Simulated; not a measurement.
# Mn2O4, PBE: a self-consistent calculation at fixed positions

Program: an electronic-structure code (development build), plane waves with its own PAW datasets. The cell is a known structure type with other elements put in, at an estimated volume. It was generated, and needn't be a real material.

## Input

Lengths are in Å, energies in eV and positions fractional. Keys for the starting density, mixing and convergence are left out.

```yaml
crystal:
  lattice:
    - [4.40963761, 0.0, 0.0]
    - [0.0, 4.40963761, 0.0]
    - [0.0, 0.0, 2.89868268]
  atoms:
    - { symbol: Mn, position: [0.0, 0.0, 0.0], spin: 3.0 }
    - { symbol: Mn, position: [0.5, 0.5, 0.5], spin: 3.0 }
    - { symbol: O, position: [0.304, 0.304, 0.0] }
    - { symbol: O, position: [0.696, 0.696, 0.0] }
    - { symbol: O, position: [0.804, 0.196, 0.5] }
    - { symbol: O, position: [0.196, 0.804, 0.5] }
kpoints:
  mp_grid: { grid: [4, 4, 6], shift: [0.0, 0.0, 0.5] }
magnetization:
  spin_polarized: true
scf:
  occupations: { method: fermi_dirac }
hamiltonian:
  pseudopotentials: { kind: paw }
  xc: pbe
basis:
  ecutwfc: 420
```

## Result

- Free energy: -10067.6515 eV per cell, -1677.9419 eV per atom (its zero depends on the PAW datasets)
- Energy extrapolated to zero smearing: -10067.6333 eV per cell
- Valence electrons: 54
- k-points at the start of the run: 48 (the crystal's symmetry wasn't imposed)
- Spin: collinear
- Total spin moment of the cell: about 0.0 μB

Electrons near each atom are the smooth valence density's integral over a sphere (radii in Å: Mn 1.40, O 0.95). The spheres may overlap, only waves up to 11 Å⁻¹ are summed, and the values aren't ionic charges. The spin moments are the program's own, from other spheres that don't overlap.

| Atom | Electrons | Spin moment, μB |
|---|---|---|
| Mn 1 | 15.83 | -2.23 |
| Mn 2 | 15.83 | 2.23 |
| O 3 | 5.72 | 0.04 |
| O 4 | 5.72 | 0.04 |
| O 5 | 5.72 | -0.04 |
| O 6 | 5.72 | -0.04 |

Long-wave Fourier components of the smooth valence density, as its integral over the cell times exp(-iG·r), in electrons:

| h k l | d, Å | Re | Im |
|---|---|---|---|
| 1 1 0 | 3.118 | 22.7 | 0.00 |
| 1 -1 0 | 3.118 | 22.7 | 0.00 |
| 0 1 1 | 2.422 | 12.6 | 0.00 |
| 0 1 -1 | 2.422 | 12.6 | 0.00 |
| 1 0 1 | 2.422 | 12.6 | 0.00 |
| 1 0 -1 | 2.422 | 12.6 | 0.00 |
| 0 2 0 | 2.205 | 5.81 | 0.00 |
| 2 0 0 | 2.205 | 5.81 | 0.00 |
| 1 1 1 | 2.123 | -11.6 | 0.00 |
| 1 1 -1 | 2.123 | -11.6 | 0.00 |
| 1 -1 1 | 2.123 | 11.6 | 0.00 |
| 1 -1 -1 | 2.123 | 11.6 | 0.00 |
| 1 2 0 | 1.972 | 7.02 | 0.00 |
| 1 -2 0 | 1.972 | -7.02 | 0.00 |

This state isn't known to be the ground state.
